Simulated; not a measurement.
# Pt12P4, r2SCAN: a self-consistent calculation at fixed positions

Program: an electronic-structure code (development build), plane waves with its own PAW datasets. The cell is a known structure type with other elements put in, at an estimated volume. It was generated, and needn't be a real material.

## Input

Lengths are in Å, energies in eV and positions fractional. Keys for the starting density, mixing and convergence are left out.

```yaml
crystal:
  lattice:
    - [6.009753, 0.0, 0.0]
    - [0.0, 7.49332, 0.0]
    - [0.0, 0.0, 5.199529]
  atoms:
    - { symbol: Pt, position: [0.0264, 0.25, 0.87] }
    - { symbol: Pt, position: [0.4736, 0.75, 0.37] }
    - { symbol: Pt, position: [0.5264, 0.25, 0.63] }
    - { symbol: Pt, position: [0.9736, 0.75, 0.13] }
    - { symbol: P, position: [0.8834, 0.25, 0.455] }
    - { symbol: P, position: [0.6166, 0.75, 0.955] }
    - { symbol: P, position: [0.3834, 0.25, 0.045] }
    - { symbol: P, position: [0.1166, 0.75, 0.545] }
    - { symbol: Pt, position: [0.1763, 0.0636, 0.3373] }
    - { symbol: Pt, position: [0.3237, 0.9364, 0.8373] }
    - { symbol: Pt, position: [0.6763, 0.4364, 0.1627] }
    - { symbol: Pt, position: [0.8237, 0.5636, 0.6627] }
    - { symbol: Pt, position: [0.8237, 0.9364, 0.6627] }
    - { symbol: Pt, position: [0.6763, 0.0636, 0.1627] }
    - { symbol: Pt, position: [0.3237, 0.5636, 0.8373] }
    - { symbol: Pt, position: [0.1763, 0.4364, 0.3373] }
kpoints:
  mp_grid: { grid: [3, 3, 4], shift: [0.0, 0.5, 0.5] }
magnetization:
  spin_polarized: false
scf:
  occupations: { method: fermi_dirac }
  lower_state_search: "off"
hamiltonian:
  pseudopotentials: { kind: paw }
  xc: r2scan
basis:
  ecutwfc: 500
```

## Result

- Free energy: -153481.6957 eV per cell, -9592.6060 eV per atom (its zero depends on the PAW datasets)
- Energy extrapolated to zero smearing: -153481.6063 eV per cell
- Valence electrons: 236
- k-points at the start of the run: 8
- Spin: not polarised

Electrons near each atom are the smooth valence density's integral over a sphere (radii in Å: Pt 1.40, P 1.39). The spheres may overlap, only waves up to 11 Å⁻¹ are summed, and the values aren't ionic charges.

| Atom | Electrons |
|---|---|
| Pt 1 | 17.17 |
| Pt 2 | 17.17 |
| Pt 3 | 17.17 |
| Pt 4 | 17.17 |
| P 5 | 5.63 |
| P 6 | 5.63 |
| P 7 | 5.63 |
| P 8 | 5.63 |
| Pt 9 | 17.21 |
| Pt 10 | 17.21 |
| Pt 11 | 17.21 |
| Pt 12 | 17.21 |
| Pt 13 | 17.21 |
| Pt 14 | 17.21 |
| Pt 15 | 17.21 |
| Pt 16 | 17.21 |

Long-wave Fourier components of the smooth valence density, as its integral over the cell times exp(-iG·r), in electrons:

| h k l | d, Å | Re | Im |
|---|---|---|---|
| 0 1 1 | 4.272 | 0.38 | 0.00 |
| 0 1 -1 | 4.272 | -0.38 | 0.00 |
| 1 0 1 | 3.932 | 3.60 | 0.00 |
| 1 0 -1 | 3.932 | 3.60 | 0.00 |
| 0 2 0 | 3.747 | 10.3 | 0.00 |
| 1 1 1 | 3.482 | 6.59 | 0.00 |
| 1 1 -1 | 3.482 | 6.59 | 0.00 |
| 1 -1 1 | 3.482 | -6.59 | 0.00 |
| 1 -1 -1 | 3.482 | -6.59 | 0.00 |
| 2 0 0 | 3.005 | -10.2 | 0.00 |
| 2 1 0 | 2.789 | -32.9 | 0.00 |
| 2 -1 0 | 2.789 | 32.9 | 0.00 |
| 1 2 1 | 2.712 | -35.3 | 0.00 |
| 1 2 -1 | 2.712 | -35.3 | 0.00 |

This state isn't known to be the ground state.
